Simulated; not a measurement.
# Se2CrRb, ωPBEh: a self-consistent calculation at fixed positions

Program: an electronic-structure code (development build), plane waves with its own PAW datasets. The cell is a crystal's, with a point defect. It was generated, and needn't be a real material.

## Input

Lengths are in Å, energies in eV and positions fractional. Keys for the starting density, mixing and convergence are left out.

```yaml
crystal:
  lattice:
    - [0.07866, 4.021449, -0.074314]
    - [3.444025, -1.942596, 0.109553]
    - [-1.282674, 2.132567, -7.671419]
  atoms:
    - { symbol: Se, position: [0.799086, 0.762432, 0.19002], spin: 0.0 }
    - { symbol: Cr, position: [0.202435, 0.269915, 0.850823], spin: 3.0 }
    - { symbol: Se, position: [0.49038, 0.998969, 0.995205], spin: 0.0 }
    - { symbol: Rb, position: [0.989519, 0.469699, 0.497379], spin: 0.0 }
kpoints:
  mp_grid: { grid: [3, 3, 1], shift: [0, 0, 0] }
magnetization:
  spin_polarized: true
scf:
  occupations: { method: gaussian, width: 0.0199 }
hamiltonian:
  pseudopotentials: { kind: paw }
  xc: wpbeh
basis:
  ecutwfc: 420
```

## Result

The hybrid ran on the mesh above. Its free energy and density were then corrected to a 5×5×3 mesh, by adding the change that a PBE run showed between the two meshes.

- Free energy: -17586.0826 eV per cell, -4396.5207 eV per atom (its zero depends on the PAW datasets)
- Valence electrons: 55
- k-points at the start of the run: 5
- Spin: collinear
- Total spin moment of the cell: about 3.1 μB

Electrons near each atom are the smooth valence density's integral over a sphere (radii in Å: Se 1.40, Cr 1.40, Rb 1.40). The spheres may overlap, only waves up to 11 Å⁻¹ are summed, and the values aren't ionic charges. The spin moments are the program's own, from other spheres that don't overlap.

| Atom | Electrons | Spin moment, μB |
|---|---|---|
| Se 1 | 14.94 | -0.59 |
| Cr 2 | 13.06 | 3.81 |
| Se 3 | 15.03 | -0.46 |
| Rb 4 | 7.49 | 0.00 |

Long-wave Fourier components of the smooth valence density, as its integral over the cell times exp(-iG·r), in electrons:

| h k l | d, Å | Re | Im |
|---|---|---|---|
| 0 0 1 | 7.601 | 20.5 | -3.21 |
| 0 0 2 | 3.800 | 5.21 | 2.85 |
| 1 0 0 | 3.493 | -0.28 | 1.23 |
| 0 1 0 | 3.417 | 6.65 | 0.88 |
| 1 -1 1 | 3.409 | -3.03 | -3.25 |
| 1 0 1 | 3.393 | 4.85 | -4.08 |
| 0 1 -1 | 3.368 | -3.00 | 0.70 |
| 1 -1 0 | 3.228 | 4.21 | 1.46 |
| 1 -1 2 | 3.005 | -30.7 | 0.76 |
| 1 0 -1 | 2.992 | -29.1 | -1.16 |
| 0 1 1 | 2.914 | 31.5 | -2.02 |
| 0 1 -2 | 2.825 | -9.35 | -4.52 |
| 1 0 2 | 2.814 | 5.42 | -5.24 |
| 1 -1 -1 | 2.667 | 6.79 | 3.27 |

This state isn't known to be the ground state.
